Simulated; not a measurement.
# CsZn4P3, r2SCAN: a self-consistent calculation at fixed positions

Program: an electronic-structure code (development build), plane waves with its own PAW datasets. The cell is a crystal's, with a point defect. It was generated, and needn't be a real material.

## Input

Lengths are in Å, energies in eV and positions fractional. Keys for the starting density, mixing and convergence are left out.

```yaml
crystal:
  lattice:
    - [4.086819, -0.017251, -0.006927]
    - [-0.017251, 4.105046, 0.011753]
    - [-0.01752, 0.029727, 10.338633]
  atoms:
    - { symbol: Cs, position: [0.972383, 0.019758, 0.497554] }
    - { symbol: Zn, position: [0.513359, 0.487825, 0.268954] }
    - { symbol: P, position: [0.53392, 0.492983, 0.727796] }
    - { symbol: P, position: [0.006438, 0.006749, 0.998297] }
    - { symbol: Zn, position: [0.003966, 0.488936, 0.146419] }
    - { symbol: Zn, position: [0.503459, 0.000913, 0.154691] }
    - { symbol: Zn, position: [0.998959, 0.49228, 0.84916] }
    - { symbol: P, position: [0.536231, 0.005655, 0.857858] }
kpoints:
  mp_grid: { grid: [5, 5, 2], shift: [0.0, 0.0, 0.0] }
magnetization:
  spin_polarized: false
scf:
  occupations: { method: fermi_dirac }
  lower_state_search: "off"
hamiltonian:
  pseudopotentials: { kind: paw }
  xc: r2scan
basis:
  ecutwfc: 500
```

## Result

- Free energy: -21264.7333 eV per cell, -2658.0917 eV per atom (its zero depends on the PAW datasets)
- Energy extrapolated to zero smearing: -21264.6675 eV per cell
- Valence electrons: 72
- k-points at the start of the run: 26
- Spin: not polarised

Electrons near each atom are the smooth valence density's integral over a sphere (radii in Å: Cs 1.40, Zn 1.40, P 1.39). The spheres may overlap, only waves up to 11 Å⁻¹ are summed, and the values aren't ionic charges.

| Atom | Electrons |
|---|---|
| Cs 1 | 6.70 |
| Zn 2 | 11.40 |
| P 3 | 4.52 |
| P 4 | 4.65 |
| Zn 5 | 11.30 |
| Zn 6 | 11.35 |
| Zn 7 | 11.40 |
| P 8 | 4.46 |

Long-wave Fourier components of the smooth valence density, as its integral over the cell times exp(-iG·r), in electrons:

| h k l | d, Å | Re | Im |
|---|---|---|---|
| 0 0 1 | 10.338 | 17.7 | -12.9 |
| 0 0 2 | 5.169 | -14.9 | -4.75 |
| 0 1 0 | 4.105 | -11.8 | -2.91 |
| 1 0 0 | 4.087 | 1.85 | 2.83 |
| 0 1 1 | 3.823 | -5.19 | 0.49 |
| 0 1 -1 | 3.808 | -3.72 | -0.94 |
| 1 0 -1 | 3.805 | 4.41 | -13.4 |
| 1 0 1 | 3.796 | 3.83 | 12.1 |
| 0 0 3 | 3.446 | -25.1 | 4.69 |
| 0 1 2 | 3.224 | 17.4 | -6.79 |
| 1 0 -2 | 3.211 | 14.8 | -5.56 |
| 0 1 -2 | 3.206 | 17.3 | 7.91 |
| 1 0 2 | 3.201 | 13.6 | 4.01 |
| 1 -1 0 | 2.908 | -12.3 | 0.61 |

This state isn't known to be the ground state.
